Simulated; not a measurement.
# Y2O4Cu2, r2SCAN: a self-consistent calculation at fixed positions

Program: an electronic-structure code (development build), plane waves with its own PAW datasets. The cell matches entry 1531596 of the Crystallography Open Database, at 0.987 times its volume per atom.

## Input

Lengths are in Å, energies in eV and positions fractional. Keys for the starting density, mixing and convergence are left out.

```yaml
crystal:
  lattice:
    - [1.761913, 3.051719, 0.0]
    - [-1.761913, 3.051719, 0.0]
    - [0.0, 0.0, 11.355072]
  atoms:
    - { symbol: "Y", position: [0.0, 0.0, 0.0] }
    - { symbol: "Y", position: [0.0, 0.0, 0.5] }
    - { symbol: O, position: [0.3333, 0.3334, 0.0905] }
    - { symbol: O, position: [0.6666, 0.6667, 0.5905] }
    - { symbol: O, position: [0.3333, 0.3334, 0.4095] }
    - { symbol: O, position: [0.6667, 0.6667, 0.9095] }
    - { symbol: Cu, position: [0.3333, 0.3334, 0.25], spin: 1.0 }
    - { symbol: Cu, position: [0.6666, 0.6667, 0.75], spin: 1.0 }
kpoints:
  mp_grid: { grid: [6, 6, 2], shift: [0.0, 0.0, 0.0] }
magnetization:
  spin_polarized: true
scf:
  occupations: { method: fermi_dirac }
hamiltonian:
  pseudopotentials: { kind: paw }
  xc: r2scan
basis:
  ecutwfc: 500
```

## Result

- Free energy: -23266.6379 eV per cell, -2908.3297 eV per atom (its zero depends on the PAW datasets)
- Energy extrapolated to zero smearing: -23266.6379 eV per cell
- Valence electrons: 84
- k-points at the start of the run: 40
- Spin: collinear, with every site's spin moment under 0.01 μB

Electrons near each atom are the smooth valence density's integral over a sphere (radii in Å: Y 1.40, O 0.95, Cu 1.40). The spheres may overlap, only waves up to 11 Å⁻¹ are summed, and the values aren't ionic charges.

| Atom | Electrons |
|---|---|
| Y 1 | 9.01 |
| Y 2 | 9.01 |
| O 3 | 5.80 |
| O 4 | 5.80 |
| O 5 | 5.80 |
| O 6 | 5.80 |
| Cu 7 | 19.11 |
| Cu 8 | 19.11 |

Long-wave Fourier components of the smooth valence density, as its integral over the cell times exp(-iG·r), in electrons:

| h k l | d, Å | Re | Im |
|---|---|---|---|
| 0 0 2 | 5.678 | -8.40 | 0.00 |
| 0 1 0 | 3.052 | -13.2 | 0.01 |
| 1 0 0 | 3.052 | -13.2 | -0.01 |
| 1 1 0 | 3.052 | -13.2 | 0.00 |
| 0 1 1 | 2.947 | -33.4 | 0.01 |
| 0 1 -1 | 2.947 | 33.4 | -0.01 |
| 1 0 1 | 2.947 | -33.4 | -0.01 |
| 1 0 -1 | 2.947 | 33.4 | 0.01 |
| 1 1 1 | 2.947 | 33.4 | 0.00 |
| 1 1 -1 | 2.947 | -33.4 | 0.00 |
| 0 0 4 | 2.839 | 27.2 | 0.00 |
| 0 1 2 | 2.688 | 19.5 | 0.00 |
| 0 1 -2 | 2.688 | 19.5 | 0.00 |
| 1 0 2 | 2.688 | 19.5 | 0.01 |

This state isn't known to be the ground state.
